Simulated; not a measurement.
# Mg2O6NaOs, PBE: a self-consistent calculation at fixed positions

Program: an electronic-structure code (development build), plane waves with its own PAW datasets. The cell is disordered. It was generated, and needn't be a real material.

## Input

Lengths are in Å, energies in eV and positions fractional. Keys for the starting density, mixing and convergence are left out.

```yaml
crystal:
  lattice:
    - [4.651198, 0.569882, 0.018928]
    - [-0.877557, 5.309867, 0.126915]
    - [-0.324103, -0.919593, 4.618509]
  atoms:
    - { symbol: Mg, position: [0.944556, 0.027864, 0.544165] }
    - { symbol: Mg, position: [0.757577, 0.827901, 0.992217] }
    - { symbol: O, position: [0.515559, 0.151786, 0.664441] }
    - { symbol: O, position: [0.189439, 0.377543, 0.765204] }
    - { symbol: O, position: [0.339718, 0.886619, 0.750674] }
    - { symbol: O, position: [0.014791, 0.499041, 0.062045] }
    - { symbol: O, position: [0.313082, 0.661489, 0.974957] }
    - { symbol: O, position: [0.317356, 0.581564, 0.549264] }
    - { symbol: Na, position: [0.351403, 0.196306, 0.178693] }
    - { symbol: Os, position: [0.832197, 0.51597, 0.488947] }
kpoints:
  mp_grid: { grid: [4, 4, 4], shift: [0.5, 0.5, 0.0] }
magnetization:
  spin_polarized: false
scf:
  occupations: { method: fermi_dirac, width: 0.038 }
  lower_state_search: "off"
hamiltonian:
  pseudopotentials: { kind: paw }
  xc: pbe
basis:
  ecutwfc: 420
```

## Result

- Free energy: -20100.8964 eV per cell, -2010.0896 eV per atom (its zero depends on the PAW datasets)
- Energy extrapolated to zero smearing: -20100.8794 eV per cell
- Valence electrons: 81
- k-points at the start of the run: 32
- Spin: not polarised

Electrons near each atom are the smooth valence density's integral over a sphere (radii in Å: Mg 1.40, O 0.95, Na 1.40, Os 1.40). The spheres may overlap, only waves up to 11 Å⁻¹ are summed, and the values aren't ionic charges.

| Atom | Electrons |
|---|---|
| Mg 1 | 9.21 |
| Mg 2 | 9.09 |
| O 3 | 5.47 |
| O 4 | 5.50 |
| O 5 | 5.51 |
| O 6 | 5.50 |
| O 7 | 5.49 |
| O 8 | 5.43 |
| Na 9 | 8.46 |
| Os 10 | 14.53 |

Long-wave Fourier components of the smooth valence density, as its integral over the cell times exp(-iG·r), in electrons:

| h k l | d, Å | Re | Im |
|---|---|---|---|
| 0 1 0 | 5.307 | -7.51 | 2.50 |
| 1 0 0 | 4.660 | 4.62 | -2.94 |
| 0 0 1 | 4.640 | -5.95 | 10.2 |
| 0 1 -1 | 3.813 | 7.09 | 3.75 |
| 1 -1 0 | 3.604 | -0.69 | -0.20 |
| 1 0 -1 | 3.458 | -10.5 | -5.56 |
| 1 1 0 | 3.408 | -13.8 | 4.20 |
| 0 1 1 | 3.242 | -1.08 | 10.7 |
| 1 0 1 | 3.141 | -2.33 | -8.98 |
| 1 1 -1 | 3.008 | -11.8 | 1.38 |
| 1 -1 1 | 2.898 | -6.70 | 2.19 |
| 1 -1 -1 | 2.798 | 8.90 | 11.2 |
| 0 2 0 | 2.654 | 8.47 | -5.01 |
| 1 1 1 | 2.543 | -12.6 | 11.5 |

This state isn't known to be the ground state.
